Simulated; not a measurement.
# P4Ni4Eu2, r2SCAN: a self-consistent calculation at fixed positions

Program: an electronic-structure code (development build), plane waves with its own PAW datasets. The cell is disordered. It was generated, and needn't be a real material.

## Input

Lengths are in Å, energies in eV and positions fractional. Keys for the starting density, mixing and convergence are left out.

```yaml
crystal:
  lattice:
    - [5.236807, -1.035072, 0.546336]
    - [-0.329001, 5.651746, 0.249113]
    - [-0.510653, 1.103161, 5.129557]
  atoms:
    - { symbol: P, position: [0.005962, 0.093455, 0.081757] }
    - { symbol: P, position: [0.068989, 0.805662, 0.531098] }
    - { symbol: P, position: [0.379605, 0.933114, 0.257452] }
    - { symbol: P, position: [0.297719, 0.94841, 0.823279] }
    - { symbol: Ni, position: [0.241056, 0.34025, 0.728391] }
    - { symbol: Ni, position: [0.624628, 0.229719, 0.950657] }
    - { symbol: Ni, position: [0.162332, 0.542984, 0.280965] }
    - { symbol: Ni, position: [0.669845, 0.563251, 0.57351] }
    - { symbol: Eu, position: [0.643673, 0.69191, 0.037351] }
    - { symbol: Eu, position: [0.78019, 0.130452, 0.507194] }
kpoints:
  mp_grid: { grid: [4, 4, 4], shift: [0.0, 0.5, 0.5] }
magnetization:
  spin_polarized: false
scf:
  occupations: { method: gaussian, width: 0.0857 }
  lower_state_search: standard
hamiltonian:
  pseudopotentials: { kind: paw }
  xc: r2scan
basis:
  ecutwfc: 500
```

## Result

- Free energy: -43963.2413 eV per cell, -4396.3241 eV per atom (its zero depends on the PAW datasets)
- Valence electrons: 126
- Spin: not polarised

Electrons near each atom are the smooth valence density's integral over a sphere (radii in Å: P 1.39, Ni 1.38, Eu 1.40). The spheres may overlap, only waves up to 11 Å⁻¹ are summed, and the values aren't ionic charges.

| Atom | Electrons |
|---|---|
| P 1 | 4.93 |
| P 2 | 5.24 |
| P 3 | 5.42 |
| P 4 | 5.17 |
| Ni 5 | 17.92 |
| Ni 6 | 18.21 |
| Ni 7 | 17.80 |
| Ni 8 | 17.91 |
| Eu 9 | 15.02 |
| Eu 10 | 15.08 |

Long-wave Fourier components of the smooth valence density, as the integral over the cell of the density times exp(-iG·r), in electrons:

| h k l | d, Å | Re | Im |
|---|---|---|---|
| 0 1 0 | 5.311 | -22.1 | -12.6 |
| 1 0 0 | 5.201 | -12.7 | 12.3 |
| 0 0 1 | 5.092 | -3.81 | 8.36 |
| 1 -1 0 | 4.273 | 3.40 | 9.48 |
| 0 1 1 | 4.262 | 29.5 | -1.95 |
| 1 0 1 | 3.692 | -19.1 | -10.8 |
| 1 -1 -1 | 3.614 | -13.4 | -27.8 |
| 1 0 -1 | 3.587 | -9.65 | 11.4 |
| 1 1 0 | 3.332 | -0.25 | 10.5 |
| 0 1 -1 | 3.280 | -11.3 | -3.99 |
| 1 1 1 | 3.050 | 2.23 | -0.23 |
| 1 -1 1 | 3.014 | 5.73 | 13.6 |
| 0 2 0 | 2.656 | -3.43 | -20.1 |
| 0 2 1 | 2.649 | -39.3 | -8.57 |

This state isn't known to be the ground state. Spin polarisation was switched off, and a magnetic state may lie much lower.
